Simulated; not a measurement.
# Rh3Mn3Ti2O2Br2, a composed functional: a self-consistent calculation at fixed positions

Program: an electronic-structure code (development build), plane waves with its own PAW datasets. The cell is a stack of two films. It was generated, and needn't be a real material.

## Input

Lengths are in Å, energies in eV and positions fractional. Keys for the starting density, mixing and convergence are left out.

```yaml
crystal:
  lattice:
    - [3.322956, -0.012009, 0.012025]
    - [0.014885, -4.124777, 0.01204]
    - [0.056761, -0.04585, 15.539743]
  atoms:
    - { symbol: Rh, position: [0.997858, 0.70811, 0.069289] }
    - { symbol: Rh, position: [0.036416, 0.173716, 0.2137] }
    - { symbol: Rh, position: [0.019215, 0.717804, 0.356725] }
    - { symbol: Mn, position: [0.49411, 0.158732, 0.066085] }
    - { symbol: Mn, position: [0.487049, 0.725989, 0.214047] }
    - { symbol: Mn, position: [0.579178, 0.216024, 0.352275] }
    - { symbol: Ti, position: [0.988249, 0.80721, 0.775563] }
    - { symbol: Ti, position: [0.536153, 0.304071, 0.658239] }
    - { symbol: O, position: [0.487425, 0.763161, 0.682915] }
    - { symbol: O, position: [0.992355, 0.291789, 0.741036] }
    - { symbol: Br, position: [0.455002, 0.795457, 0.893674] }
    - { symbol: Br, position: [0.026983, 0.273403, 0.527503] }
kpoints:
  mp_grid: { grid: [5, 5, 2], shift: [0.0, 0.5, 0.0] }
magnetization:
  spin_polarized: false
scf:
  occupations: { method: cold, width: 0.0377 }
  lower_state_search: "off"
hamiltonian:
  pseudopotentials: { kind: paw }
  xc: { exchange: { rpw86: 0.62, pbe: 0.38 }, correlation: lda }
basis:
  ecutwfc: 420
```

## Result

- Free energy: -43182.0737 eV per cell, -3598.5061 eV per atom (its zero depends on the PAW datasets)
- Energy extrapolated to zero smearing: -43182.0742 eV per cell
- Valence electrons: 146
- k-points at the start of the run: 26
- Spin: not polarised

Electrons near each atom are the smooth valence density's integral over a sphere (radii in Å: Rh 1.40, Mn 1.40, Ti 1.40, O 0.95, Br 1.40). The spheres may overlap, only waves up to 11 Å⁻¹ are summed, and the values aren't ionic charges.

| Atom | Electrons |
|---|---|
| Rh 1 | 16.13 |
| Rh 2 | 16.22 |
| Rh 3 | 16.12 |
| Mn 4 | 14.29 |
| Mn 5 | 14.45 |
| Mn 6 | 14.32 |
| Ti 7 | 11.05 |
| Ti 8 | 11.16 |
| O 9 | 5.73 |
| O 10 | 5.75 |
| Br 11 | 6.24 |
| Br 12 | 6.15 |

Long-wave Fourier components of the smooth valence density, as its integral over the cell times exp(-iG·r), in electrons:

| h k l | d, Å | Re | Im |
|---|---|---|---|
| 0 0 1 | 15.539 | 7.87 | -30.5 |
| 0 0 2 | 7.770 | -31.8 | -14.3 |
| 0 0 3 | 5.180 | 20.4 | -22.5 |
| 0 1 0 | 4.125 | 7.22 | 3.96 |
| 0 1 1 | 3.992 | 6.91 | 7.53 |
| 0 1 -1 | 3.981 | 8.02 | 17.5 |
| 0 0 4 | 3.885 | -4.58 | -10.7 |
| 0 1 2 | 3.652 | -12.6 | -3.81 |
| 0 1 -2 | 3.634 | 7.63 | -4.83 |
| 1 0 0 | 3.323 | 3.01 | 0.73 |
| 1 0 1 | 3.254 | -1.15 | -5.76 |
| 1 0 -1 | 3.245 | 2.07 | -2.62 |
| 0 1 3 | 3.236 | 0.98 | -6.52 |
| 0 1 -3 | 3.217 | -10.4 | -4.66 |

This state isn't known to be the ground state.
